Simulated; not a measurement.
# Cd2Hg2O4, r2SCAN: a self-consistent calculation at fixed positions

Program: an electronic-structure code (development build), plane waves with its own PAW datasets. The cell is disordered. It was generated, and needn't be a real material.

## Input

Lengths are in Å, energies in eV and positions fractional. Keys for the starting density, mixing and convergence are left out.

```yaml
crystal:
  lattice:
    - [5.262275, 0.050991, -0.003694]
    - [0.816873, 5.751976, 0.876217]
    - [-0.022926, 0.508289, 4.522823]
  atoms:
    - { symbol: Cd, position: [0.167013, 0.365938, 0.503685] }
    - { symbol: Cd, position: [0.661839, 0.524807, 0.790995] }
    - { symbol: Hg, position: [0.701397, 0.154915, 0.392791] }
    - { symbol: Hg, position: [0.281065, 0.888148, 0.352729] }
    - { symbol: O, position: [0.941843, 0.081847, 0.957287] }
    - { symbol: O, position: [0.480136, 0.047382, 0.8712] }
    - { symbol: O, position: [0.163845, 0.563154, 0.937958] }
    - { symbol: O, position: [0.853116, 0.708053, 0.173194] }
kpoints:
  mp_grid: { grid: [4, 3, 4], shift: [0.0, 0.0, 0.0] }
magnetization:
  spin_polarized: false
scf:
  occupations: { method: gaussian, width: 0.0124 }
  lower_state_search: "off"
hamiltonian:
  pseudopotentials: { kind: paw }
  xc: r2scan
basis:
  ecutwfc: 500
```

## Result

- Free energy: -46453.2911 eV per cell, -5806.6614 eV per atom (its zero depends on the PAW datasets)
- Energy extrapolated to zero smearing: -46453.2908 eV per cell
- Valence electrons: 104
- k-points at the start of the run: 26
- Spin: not polarised

Electrons near each atom are the smooth valence density's integral over a sphere (radii in Å: Cd 1.40, Hg 1.40, O 0.95). The spheres may overlap, only waves up to 11 Å⁻¹ are summed, and the values aren't ionic charges.

| Atom | Electrons |
|---|---|
| Cd 1 | 18.50 |
| Cd 2 | 18.42 |
| Hg 3 | 18.43 |
| Hg 4 | 18.39 |
| O 5 | 5.35 |
| O 6 | 5.36 |
| O 7 | 5.35 |
| O 8 | 5.30 |

Long-wave Fourier components of the smooth valence density, as its integral over the cell times exp(-iG·r), in electrons:

| h k l | d, Å | Re | Im |
|---|---|---|---|
| 0 1 0 | 5.610 | -2.52 | -10.2 |
| 1 0 0 | 5.199 | -2.97 | 0.13 |
| 0 0 1 | 4.394 | -17.7 | -3.65 |
| 1 1 0 | 4.147 | 2.02 | -5.58 |
| 0 1 1 | 4.002 | -1.05 | -8.67 |
| 1 -1 0 | 3.549 | -12.5 | -1.10 |
| 1 0 -1 | 3.433 | 9.57 | 19.1 |
| 1 0 1 | 3.284 | -8.69 | 6.25 |
| 1 1 1 | 3.284 | 12.7 | -6.24 |
| 0 1 -1 | 3.091 | -6.28 | 36.4 |
| 1 -1 -1 | 3.070 | 9.44 | -28.8 |
| 0 2 0 | 2.805 | 13.2 | -1.54 |
| 1 1 -1 | 2.804 | -4.90 | 1.11 |
| 0 2 1 | 2.705 | 19.6 | -0.64 |

This state isn't known to be the ground state.
